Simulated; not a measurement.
# Ba2Ni2F8, r2SCAN: a self-consistent calculation at fixed positions

Program: an electronic-structure code (development build), plane waves with its own PAW datasets. The cell is strained, with displaced atoms. It was generated, and needn't be a real material.

## Input

Lengths are in Å, energies in eV and positions fractional. Keys for the starting density, mixing and convergence are left out.

```yaml
crystal:
  lattice:
    - [4.069392, -0.028525, 0.007749]
    - [2.084392, -7.113646, 0.144551]
    - [-0.010821, 0.112755, -5.902434]
  atoms:
    - { symbol: Ba, position: [0.152222, 0.70558, 0.247945] }
    - { symbol: Ba, position: [0.86393, 0.301383, 0.743672] }
    - { symbol: Ni, position: [0.400663, 0.172703, 0.283344] }
    - { symbol: Ni, position: [0.591394, 0.819523, 0.786729] }
    - { symbol: F, position: [0.304381, 0.395681, 0.496866] }
    - { symbol: F, position: [0.687161, 0.608389, 0.993809] }
    - { symbol: F, position: [0.336154, 0.336784, 0.020012] }
    - { symbol: F, position: [0.63614, 0.674454, 0.51622] }
    - { symbol: F, position: [0.495693, 0.969435, 0.082269] }
    - { symbol: F, position: [0.473327, 0.046081, 0.580896] }
    - { symbol: F, position: [0.931786, 0.147515, 0.271891] }
    - { symbol: F, position: [0.1098, 0.843624, 0.789702] }
kpoints:
  mp_grid: { grid: [5, 3, 3], shift: [0.0, 0.5, 0.0] }
magnetization:
  spin_polarized: false
scf:
  occupations: { method: fermi_dirac }
  lower_state_search: "off"
hamiltonian:
  pseudopotentials: { kind: paw }
  xc: r2scan
basis:
  ecutwfc: 500
```

## Result

- Free energy: -30109.6329 eV per cell, -2509.1361 eV per atom (its zero depends on the PAW datasets)
- Energy extrapolated to zero smearing: -30109.5403 eV per cell
- Valence electrons: 112
- k-points at the start of the run: 23
- Spin: not polarised

Electrons near each atom are the smooth valence density's integral over a sphere (radii in Å: Ba 1.40, Ni 1.38, F 0.96). The spheres may overlap, only waves up to 11 Å⁻¹ are summed, and the values aren't ionic charges.

| Atom | Electrons |
|---|---|
| Ba 1 | 7.35 |
| Ba 2 | 7.34 |
| Ni 3 | 17.98 |
| Ni 4 | 17.90 |
| F 5 | 6.76 |
| F 6 | 6.77 |
| F 7 | 6.75 |
| F 8 | 6.78 |
| F 9 | 6.77 |
| F 10 | 6.73 |
| F 11 | 6.72 |
| F 12 | 6.73 |

Long-wave Fourier components of the smooth valence density, as its integral over the cell times exp(-iG·r), in electrons:

| h k l | d, Å | Re | Im |
|---|---|---|---|
| 0 1 0 | 7.095 | 14.0 | 0.39 |
| 0 0 1 | 5.899 | 0.83 | -0.29 |
| 0 1 -1 | 4.625 | 26.2 | 9.30 |
| 0 1 1 | 4.452 | -25.9 | 6.45 |
| 1 1 0 | 3.926 | -29.7 | -3.76 |
| 1 0 0 | 3.897 | -31.8 | -4.22 |
| 0 2 0 | 3.547 | -21.7 | -1.39 |
| 1 1 -1 | 3.289 | -15.9 | -4.98 |
| 1 0 1 | 3.263 | -16.2 | 3.35 |
| 1 1 1 | 3.247 | 16.2 | -3.67 |
| 1 0 -1 | 3.240 | 17.0 | 5.14 |
| 1 2 0 | 3.106 | 7.07 | 0.76 |
| 0 2 -1 | 3.094 | 31.9 | 11.4 |
| 1 -1 0 | 3.064 | 7.86 | 0.29 |

This state isn't known to be the ground state.
